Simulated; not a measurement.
# Sb4O6BaN3, r2SCAN: a self-consistent calculation at fixed positions

Program: an electronic-structure code (development build), plane waves with its own PAW datasets. The cell is disordered. It was generated, and needn't be a real material.

## Input

Lengths are in Å, energies in eV and positions fractional. Keys for the starting density, mixing and convergence are left out.

```yaml
crystal:
  lattice:
    - [5.827013, 0.153951, 0.397176]
    - [-0.173263, 7.391034, 1.027237]
    - [1.477805, -0.662203, 6.352965]
  atoms:
    - { symbol: Sb, position: [0.561831, 0.054743, 0.669829] }
    - { symbol: Sb, position: [0.563777, 0.547363, 0.299831] }
    - { symbol: Sb, position: [0.042278, 0.74902, 0.973681] }
    - { symbol: Sb, position: [0.404714, 0.903185, 0.191622] }
    - { symbol: O, position: [0.617648, 0.401617, 0.646718] }
    - { symbol: O, position: [0.847329, 0.297106, 0.821985] }
    - { symbol: O, position: [0.787359, 0.895369, 0.319848] }
    - { symbol: O, position: [0.132823, 0.042725, 0.623198] }
    - { symbol: O, position: [0.207048, 0.33113, 0.649636] }
    - { symbol: O, position: [0.804393, 0.045248, 0.971348] }
    - { symbol: Ba, position: [0.085998, 0.298343, 0.197153] }
    - { symbol: "N", position: [0.912469, 0.818012, 0.622223] }
    - { symbol: "N", position: [0.648393, 0.637548, 0.822174] }
    - { symbol: "N", position: [0.175122, 0.610787, 0.597458] }
kpoints:
  mp_grid: { grid: [3, 3, 3], shift: [0.5, 0.5, 0.5] }
magnetization:
  spin_polarized: false
scf:
  occupations: { method: fermi_dirac, width: 0.0914 }
  lower_state_search: "off"
hamiltonian:
  pseudopotentials: { kind: paw }
  xc: r2scan
basis:
  ecutwfc: 500
```

## Result

- Free energy: -36494.3267 eV per cell, -2606.7376 eV per atom (its zero depends on the PAW datasets)
- Energy extrapolated to zero smearing: -36494.1899 eV per cell
- Valence electrons: 121
- k-points at the start of the run: 14
- Spin: not polarised

Electrons near each atom are the smooth valence density's integral over a sphere (radii in Å: Sb 1.40, O 0.95, Ba 1.40, N 1.02). The spheres may overlap, only waves up to 11 Å⁻¹ are summed, and the values aren't ionic charges.

| Atom | Electrons |
|---|---|
| Sb 1 | 12.54 |
| Sb 2 | 12.81 |
| Sb 3 | 12.70 |
| Sb 4 | 12.81 |
| O 5 | 5.29 |
| O 6 | 5.20 |
| O 7 | 5.38 |
| O 8 | 5.30 |
| O 9 | 5.23 |
| O 10 | 5.34 |
| Ba 11 | 7.27 |
| N 12 | 4.18 |
| N 13 | 4.15 |
| N 14 | 4.24 |

Long-wave Fourier components of the smooth valence density, as its integral over the cell times exp(-iG·r), in electrons:

| h k l | d, Å | Re | Im |
|---|---|---|---|
| 0 1 0 | 7.461 | 10.0 | 10.3 |
| 0 0 1 | 6.276 | -0.67 | 6.01 |
| 1 0 0 | 5.595 | -4.64 | 7.15 |
| 1 0 1 | 4.942 | 7.61 | 12.1 |
| 0 1 1 | 4.865 | 17.7 | 13.3 |
| 0 1 -1 | 4.743 | -9.29 | 6.36 |
| 1 1 0 | 4.486 | 1.14 | 1.54 |
| 1 -1 0 | 4.467 | -0.46 | -0.89 |
| 1 1 1 | 4.167 | -15.1 | -1.14 |
| 1 -1 1 | 4.075 | -2.08 | -9.57 |
| 0 2 0 | 3.731 | 8.24 | 6.40 |
| 1 0 -1 | 3.683 | 17.1 | -7.94 |
| 1 -1 -1 | 3.319 | -18.5 | 6.56 |
| 1 1 -1 | 3.287 | 19.7 | 0.86 |

This state isn't known to be the ground state.
